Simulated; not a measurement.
# Sr8Sn4S16, a composed functional: a self-consistent calculation at fixed positions

Program: an electronic-structure code (development build), plane waves with its own PAW datasets. The cell is disordered. It was generated, and needn't be a real material.

## Input

Lengths are in Å, energies in eV and positions fractional. Keys for the starting density, mixing and convergence are left out.

```yaml
crystal:
  lattice:
    - [9.212938, -0.978697, -1.372329]
    - [-1.135733, 9.804313, 0.881789]
    - [-0.221376, 0.726792, 8.726067]
  atoms:
    - { symbol: Sr, position: [0.322889, 0.717464, 0.880721] }
    - { symbol: Sr, position: [0.451715, 0.01927, 0.111389] }
    - { symbol: Sr, position: [0.602193, 0.507946, 0.088028] }
    - { symbol: Sr, position: [0.896212, 0.851647, 0.993616] }
    - { symbol: Sr, position: [0.174278, 0.24921, 0.04867] }
    - { symbol: Sr, position: [0.764564, 0.525981, 0.599542] }
    - { symbol: Sr, position: [0.387544, 0.358624, 0.422729] }
    - { symbol: Sr, position: [0.030782, 0.09894, 0.428662] }
    - { symbol: Sn, position: [0.763307, 0.18073, 0.659427] }
    - { symbol: Sn, position: [0.11043, 0.6198, 0.162436] }
    - { symbol: Sn, position: [0.162439, 0.560409, 0.564312] }
    - { symbol: Sn, position: [0.982292, 0.762589, 0.377955] }
    - { symbol: S, position: [0.665984, 0.255392, 0.344241] }
    - { symbol: S, position: [0.42795, 0.666638, 0.245414] }
    - { symbol: S, position: [0.847601, 0.335594, 0.912668] }
    - { symbol: S, position: [0.791409, 0.146296, 0.14115] }
    - { symbol: S, position: [0.065843, 0.286405, 0.689834] }
    - { symbol: S, position: [0.523051, 0.879415, 0.536466] }
    - { symbol: S, position: [0.606291, 0.94519, 0.818262] }
    - { symbol: S, position: [0.673063, 0.827954, 0.338259] }
    - { symbol: S, position: [0.494122, 0.373326, 0.780575] }
    - { symbol: S, position: [0.890611, 0.391338, 0.216211] }
    - { symbol: S, position: [0.453409, 0.129441, 0.709008] }
    - { symbol: S, position: [0.281746, 0.795158, 0.364792] }
    - { symbol: S, position: [0.279125, 0.93324, 0.578953] }
    - { symbol: S, position: [0.037347, 0.81451, 0.688351] }
    - { symbol: S, position: [0.616829, 0.703788, 0.763267] }
    - { symbol: S, position: [0.797884, 0.907785, 0.631575] }
kpoints:
  mp_grid: { grid: [2, 2, 2], shift: [0.0, 0.5, 0.5] }
magnetization:
  spin_polarized: false
scf:
  occupations: { method: fermi_dirac }
  lower_state_search: "off"
hamiltonian:
  pseudopotentials: { kind: paw }
  xc: { exchange: r2scan, correlation: pbe }
basis:
  ecutwfc: 500
```

## Result

- Free energy: -67093.8803 eV per cell, -2396.2100 eV per atom (its zero depends on the PAW datasets)
- Energy extrapolated to zero smearing: -67093.6480 eV per cell
- Valence electrons: 232
- k-points at the start of the run: 4
- Spin: not polarised

Electrons near each atom are the smooth valence density's integral over a sphere (radii in Å: Sr 1.40, Sn 1.40, S 1.32). The spheres may overlap, only waves up to 11 Å⁻¹ are summed, and the values aren't ionic charges.

| Atom | Electrons |
|---|---|
| Sr 1 | 8.01 |
| Sr 2 | 7.92 |
| Sr 3 | 7.98 |
| Sr 4 | 7.97 |
| Sr 5 | 7.94 |
| Sr 6 | 7.95 |
| Sr 7 | 7.98 |
| Sr 8 | 7.98 |
| Sn 9 | 12.02 |
| Sn 10 | 12.17 |
| Sn 11 | 12.09 |
| Sn 12 | 12.20 |
| S 13 | 5.22 |
| S 14 | 5.26 |
| S 15 | 5.17 |
| S 16 | 5.15 |
| S 17 | 5.27 |
| S 18 | 5.16 |
| S 19 | 5.28 |
| S 20 | 5.12 |
| S 21 | 5.18 |
| S 22 | 5.17 |
| S 23 | 5.17 |
| S 24 | 5.31 |
| S 25 | 5.22 |
| S 26 | 5.24 |
| S 27 | 5.27 |
| S 28 | 5.26 |

Long-wave Fourier components of the smooth valence density, as its integral over the cell times exp(-iG·r), in electrons:

| h k l | d, Å | Re | Im |
|---|---|---|---|
| 0 1 0 | 9.553 | -3.31 | 15.4 |
| 1 0 0 | 9.019 | 9.08 | 6.32 |
| 0 0 1 | 8.534 | -22.1 | 0.37 |
| 1 -1 0 | 7.351 | -23.6 | 5.73 |
| 0 1 1 | 6.853 | 6.02 | 4.18 |
| 1 0 -1 | 6.706 | 2.80 | 12.8 |
| 1 -1 -1 | 6.317 | 11.2 | 4.39 |
| 1 1 0 | 5.977 | 10.9 | 20.4 |
| 0 1 -1 | 5.967 | -13.5 | -13.5 |
| 1 0 1 | 5.792 | -21.7 | -8.39 |
| 1 -1 1 | 5.037 | -6.60 | 3.85 |
| 1 1 -1 | 4.919 | -9.46 | -11.4 |
| 1 1 1 | 4.873 | 1.39 | -12.9 |
| 0 2 0 | 4.776 | -21.4 | -2.15 |

This state isn't known to be the ground state.
